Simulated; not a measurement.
# O6Na3Tl3, PBE: a self-consistent calculation at fixed positions

Program: an electronic-structure code (development build), plane waves with its own PAW datasets. The cell is a slab in vacuum. It was generated, and needn't be a real material.

## Input

Lengths are in Å, energies in eV and positions fractional. Keys for the starting density, mixing and convergence are left out.

```yaml
crystal:
  lattice:
    - [3.271058, 0.0, 0.0]
    - [1.637486, 2.833384, 0.0]
    - [0.0, 0.0, 31.62222289]
  atoms:
    - { symbol: O, position: [0.040424, 0.113737, 0.35812263] }
    - { symbol: O, position: [0.736254, 0.657522, 0.51697079] }
    - { symbol: O, position: [0.375138, 0.278078, 0.68122688] }
    - { symbol: O, position: [0.633885, 0.798592, 0.27003771] }
    - { symbol: O, position: [0.400745, 0.38473, 0.43056701] }
    - { symbol: O, position: [0.134139, 0.993144, 0.61376531] }
    - { symbol: Na, position: [0.434234, 0.317202, 0.30723616] }
    - { symbol: Na, position: [0.115383, 0.873858, 0.47589623] }
    - { symbol: Na, position: [0.70611, 0.682129, 0.65489696] }
    - { symbol: Tl, position: [0.577699, 0.717226, 0.39978392] }
    - { symbol: Tl, position: [0.301109, 0.418263, 0.55932861] }
    - { symbol: Tl, position: [0.023889, 0.002113, 0.7299623] }
kpoints:
  mp_grid: { grid: [6, 6, 1], shift: [0.0, 0.0, 0.0] }
magnetization:
  spin_polarized: false
scf:
  occupations: { method: fermi_dirac }
hamiltonian:
  pseudopotentials: { kind: paw }
  xc: pbe
basis:
  ecutwfc: 420
efield:
  axis: 3
  dipole_correction: true
```

## Result

- Free energy: -42184.0532 eV per cell, -3515.3378 eV per atom (its zero depends on the PAW datasets)
- Energy extrapolated to zero smearing: -42183.8887 eV per cell
- Valence electrons: 102
- k-points at the start of the run: 20
- Spin: not polarised

Electrons near each atom are the smooth valence density's integral over a sphere (radii in Å: O 0.95, Na 1.40, Tl 1.40). The spheres may overlap, only waves up to 11 Å⁻¹ are summed, and the values aren't ionic charges.

| Atom | Electrons |
|---|---|
| O 1 | 5.62 |
| O 2 | 5.63 |
| O 3 | 5.60 |
| O 4 | 5.26 |
| O 5 | 5.90 |
| O 6 | 5.46 |
| Na 7 | 8.77 |
| Na 8 | 8.84 |
| Na 9 | 9.22 |
| Tl 10 | 12.12 |
| Tl 11 | 11.30 |
| Tl 12 | 11.28 |

Long-wave Fourier components of the smooth valence density, as its integral over the cell times exp(-iG·r), in electrons:

| h k l | d, Å | Re | Im |
|---|---|---|---|
| 0 0 1 | 31.622 | -64.0 | 4.44 |
| 0 0 2 | 15.811 | -0.99 | 0.64 |
| 0 0 3 | 10.541 | 20.5 | -7.40 |
| 0 0 4 | 7.906 | 1.07 | 5.36 |
| 0 0 5 | 6.324 | -10.6 | 1.11 |
| 0 0 6 | 5.270 | -4.12 | -3.94 |
| 0 0 7 | 4.518 | 11.5 | 5.60 |
| 0 0 8 | 3.953 | -0.98 | -9.44 |
| 0 0 9 | 3.514 | -5.41 | 8.65 |
| 0 0 10 | 3.162 | -1.10 | 1.95 |
| 0 0 11 | 2.875 | 4.41 | -13.0 |
| 1 1 0 | 2.834 | 1.60 | -1.34 |
| 0 1 0 | 2.833 | 1.14 | 5.48 |
| 1 0 0 | 2.832 | -6.97 | -7.14 |

This state isn't known to be the ground state.
